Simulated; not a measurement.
# Cu, r2SCAN: a self-consistent calculation at fixed positions

Program: an electronic-structure code (development build), plane waves with its own PAW datasets. The system is an isolated atom, molecule or cluster in a periodic box.

## Input

Lengths are in Å, energies in eV and positions fractional. Keys for the starting density, mixing and convergence are left out.

```yaml
crystal:
  lattice:
    - [9.864274, 0.0, 0.0]
    - [0.0, 9.739203, 0.0]
    - [0.0, 0.0, 9.28658]
  atoms:
    - { symbol: Cu, position: [0.5, 0.5, 0.5], spin: 0.38 }
kpoints:
  mp_grid: { grid: [1, 1, 1], shift: [0.0, 0.0, 0.0] }
magnetization:
  spin_polarized: true
scf:
  occupations: { method: fermi_dirac }
  lower_state_search: "off"
hamiltonian:
  pseudopotentials: { kind: paw }
  xc: r2scan
basis:
  ecutwfc: 500
```

## Result

- Free energy: -6627.3469 eV per cell, -6627.3469 eV per atom (its zero depends on the PAW datasets)
- Valence electrons: 19
- Spin: collinear
- Total spin moment of the cell: about 1.0 μB

Electrons near each atom are the smooth valence density's integral over a sphere (radii in Å: Cu 1.40). The spheres may overlap, only waves up to 11 Å⁻¹ are summed, and the values aren't ionic charges. The spin moments are the program's own, from other spheres that don't overlap.

| Atom | Electrons | Spin moment, μB |
|---|---|---|
| Cu 1 | 17.93 | 1.00 |

Long-wave Fourier components of the smooth valence density, as its integral over the cell times exp(-iG·r), in electrons:

| h k l | d, Å | Re | Im |
|---|---|---|---|
| 1 0 0 | 9.864 | -18.4 | 0.00 |
| 0 1 0 | 9.739 | -18.4 | 0.00 |
| 0 0 1 | 9.287 | -18.4 | 0.00 |
| 1 1 0 | 6.931 | 17.9 | 0.00 |
| 1 -1 0 | 6.931 | 17.9 | 0.00 |
| 1 0 1 | 6.762 | 17.9 | 0.00 |
| 1 0 -1 | 6.762 | 17.9 | 0.00 |
| 0 1 1 | 6.721 | 17.8 | 0.00 |
| 0 1 -1 | 6.721 | 17.8 | 0.00 |
| 1 1 1 | 5.554 | -17.4 | 0.00 |
| 1 1 -1 | 5.554 | -17.4 | 0.00 |
| 1 -1 1 | 5.554 | -17.4 | 0.00 |
| 1 -1 -1 | 5.554 | -17.4 | 0.00 |
| 2 0 0 | 4.932 | 17.0 | 0.00 |

This state isn't known to be the ground state.
